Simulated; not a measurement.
# CrF6, PBE +U with spin-orbit coupling: a self-consistent calculation at fixed positions

Program: an electronic-structure code (development build), plane waves with its own PAW datasets. The cell is a crystal's, with a point defect. It was generated, and needn't be a real material.

## Input

Lengths are in Å, energies in eV and positions fractional. Keys for the starting density, mixing and convergence are left out.

```yaml
crystal:
  lattice:
    - [4.62263, 0.004381, 0.019025]
    - [-2.292781, 1.470613, 4.498449]
    - [2.307521, -4.300898, -0.027162]
  atoms:
    - { symbol: Cr, position: [0.473834, 0.521606, 0.544556], spin: 3, spin_axis: [0.47277, -0.88117, -0.00556] }
    - { symbol: F, position: [0.881448, 0.718377, 0.253872] }
    - { symbol: F, position: [0.2431, 0.761935, 0.613236] }
    - { symbol: F, position: [0.61832, 0.722586, 0.855629] }
    - { symbol: F, position: [0.113061, 0.272479, 0.752406] }
    - { symbol: F, position: [0.726906, 0.268904, 0.394535] }
    - { symbol: F, position: [0.373353, 0.239453, 0.099815] }
kpoints:
  mp_grid: { grid: [5, 4, 5], shift: [0.5, 0.5, 0.0] }
magnetization:
  noncollinear: true
  spin_orbit: true
scf:
  occupations: { method: fermi_dirac }
hamiltonian:
  pseudopotentials: { kind: paw_fr }
  xc: pbe
  hubbard:
    projectors: all-electron-ortho-atomic
    sites: [{ species: Cr, l: d, u_eff: 4.05 }]
basis:
  ecutwfc: 420
```

## Result

- Free energy: -8219.3160 eV per cell, -1174.1880 eV per atom (its zero depends on the PAW datasets)
- Energy extrapolated to zero smearing: -8219.2474 eV per cell
- Valence electrons: 56
- k-points at the start of the run: 100
- Spin: spinor wavefunctions
- Total spin moment of the cell: about (0.0, 0.0, 0.0) μB

Electrons near each atom are the smooth valence density's integral over a sphere (radii in Å: Cr 1.40, F 0.96). The spheres may overlap, only waves up to 11 Å⁻¹ are summed, and the values aren't ionic charges. The spin moments are the program's own, under a smooth weight round each atom that overlaps its neighbours', so an atom can show some of a neighbour's spin and they needn't add up to the total.

| Atom | Electrons | Spin moment (x, y, z), μB |
|---|---|---|
| Cr 1 | 15.19 | -0.18, -1.10, -0.03 |
| F 2 | 6.55 | 0.03, 0.17, 0.00 |
| F 3 | 6.59 | 0.01, 0.06, 0.00 |
| F 4 | 6.67 | -0.02, -0.09, 0.00 |
| F 5 | 6.58 | 0.01, 0.07, 0.00 |
| F 6 | 6.59 | 0.01, 0.08, 0.00 |
| F 7 | 6.47 | 0.07, 0.39, 0.01 |

Eigenvalues of the Hubbard occupation matrices (spin and orbital together):

- Cr 1 3d: 0.19 0.23 0.24 0.34 0.36 0.40 0.43 0.46 0.50 0.81

Long-wave Fourier components of the smooth valence density, as its integral over the cell times exp(-iG·r), in electrons:

| h k l | d, Å | Re | Im |
|---|---|---|---|
| 0 1 0 | 4.495 | -13.9 | 1.34 |
| 0 0 1 | 4.079 | -11.0 | 4.30 |
| 1 0 0 | 3.917 | -10.5 | -1.81 |
| 1 -1 1 | 3.897 | -11.3 | 1.56 |
| 0 1 -1 | 3.655 | 13.6 | 0.16 |
| 1 0 1 | 3.482 | 13.8 | -2.58 |
| 1 -1 0 | 3.465 | 12.5 | -0.20 |
| 0 1 1 | 2.632 | 4.28 | -4.42 |
| 1 1 0 | 2.617 | 3.93 | -1.09 |
| 1 -2 1 | 2.598 | 7.43 | -1.05 |
| 1 0 -1 | 2.439 | -5.15 | 2.52 |
| 1 -1 2 | 2.435 | -4.54 | -3.11 |
| 2 -1 1 | 2.311 | -8.19 | -0.81 |
| 0 2 -1 | 2.303 | -4.79 | -1.63 |

This state isn't known to be the ground state.
